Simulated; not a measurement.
# S3N2COH4, a composed functional: a self-consistent calculation at fixed positions

Program: an electronic-structure code (development build), plane waves with its own PAW datasets. The system is an isolated atom, molecule or cluster in a periodic box.

## Input

Lengths are in Å, energies in eV and positions fractional. Keys for the starting density, mixing and convergence are left out.

```yaml
crystal:
  lattice:
    - [14.657108, 0.0, 0.0]
    - [0.0, 14.438107, 0.0]
    - [0.0, 0.0, 12.994499]
  atoms:
    - { symbol: S, position: [0.645001553, 0.565113745, 0.545282658] }
    - { symbol: "N", position: [0.562721379, 0.47914542, 0.556425898] }
    - { symbol: C, position: [0.527783382, 0.457607114, 0.455461028] }
    - { symbol: "N", position: [0.458963364, 0.525091243, 0.421855242] }
    - { symbol: S, position: [0.354998447, 0.496882868, 0.48011267] }
    - { symbol: S, position: [0.392155568, 0.360383162, 0.515448938] }
    - { symbol: O, position: [0.494325419, 0.364937557, 0.451421841] }
    - { symbol: H, position: [0.586305766, 0.639616838, 0.554089013] }
    - { symbol: H, position: [0.511692859, 0.505463467, 0.599580524] }
    - { symbol: H, position: [0.583494086, 0.459942523, 0.400419476] }
    - { symbol: H, position: [0.478500755, 0.590121959, 0.450023358] }
kpoints:
  mp_grid: { grid: [1, 1, 1], shift: [0.0, 0.0, 0.0] }
magnetization:
  spin_polarized: false
scf:
  occupations: { method: fermi_dirac }
  lower_state_search: "off"
hamiltonian:
  pseudopotentials: { kind: paw }
  xc: { exchange: r2scan, correlation: pbe }
basis:
  ecutwfc: 500
```

## Result

- Free energy: -4368.0562 eV per cell, -397.0960 eV per atom (its zero depends on the PAW datasets)
- Energy extrapolated to zero smearing: -4368.0562 eV per cell
- Valence electrons: 42
- k-points at the start of the run: 1
- Spin: not polarised

Electrons near each atom are the smooth valence density's integral over a sphere (radii in Å: S 1.32, N 1.02, C 1.06, O 0.95, H 0.66). The spheres may overlap, only waves up to 11 Å⁻¹ are summed, and the values aren't ionic charges.

| Atom | Electrons |
|---|---|
| S 1 | 5.73 |
| N 2 | 5.46 |
| C 3 | 5.00 |
| N 4 | 5.37 |
| S 5 | 5.67 |
| S 6 | 5.67 |
| O 7 | 5.87 |
| H 8 | 0.74 |
| H 9 | 0.98 |
| H 10 | 0.90 |
| H 11 | 0.92 |

Long-wave Fourier components of the smooth valence density, as its integral over the cell times exp(-iG·r), in electrons:

| h k l | d, Å | Re | Im |
|---|---|---|---|
| 1 0 0 | 14.657 | -34.2 | -1.60 |
| 0 1 0 | 14.438 | -35.5 | -6.68 |
| 0 0 1 | 12.995 | -38.4 | -2.02 |
| 1 1 0 | 10.286 | 24.6 | 7.20 |
| 1 -1 0 | 10.286 | 33.1 | -5.72 |
| 1 0 1 | 9.723 | 28.6 | 4.16 |
| 1 0 -1 | 9.723 | 33.9 | -0.76 |
| 0 1 1 | 9.659 | 31.0 | 8.10 |
| 0 1 -1 | 9.659 | 33.9 | 4.67 |
| 1 1 1 | 8.065 | -18.5 | -9.90 |
| 1 1 -1 | 8.065 | -25.9 | -4.08 |
| 1 -1 1 | 8.065 | -29.0 | 4.10 |
| 1 -1 -1 | 8.065 | -31.5 | 6.45 |
| 2 0 0 | 7.329 | 17.4 | 1.74 |

This state isn't known to be the ground state.
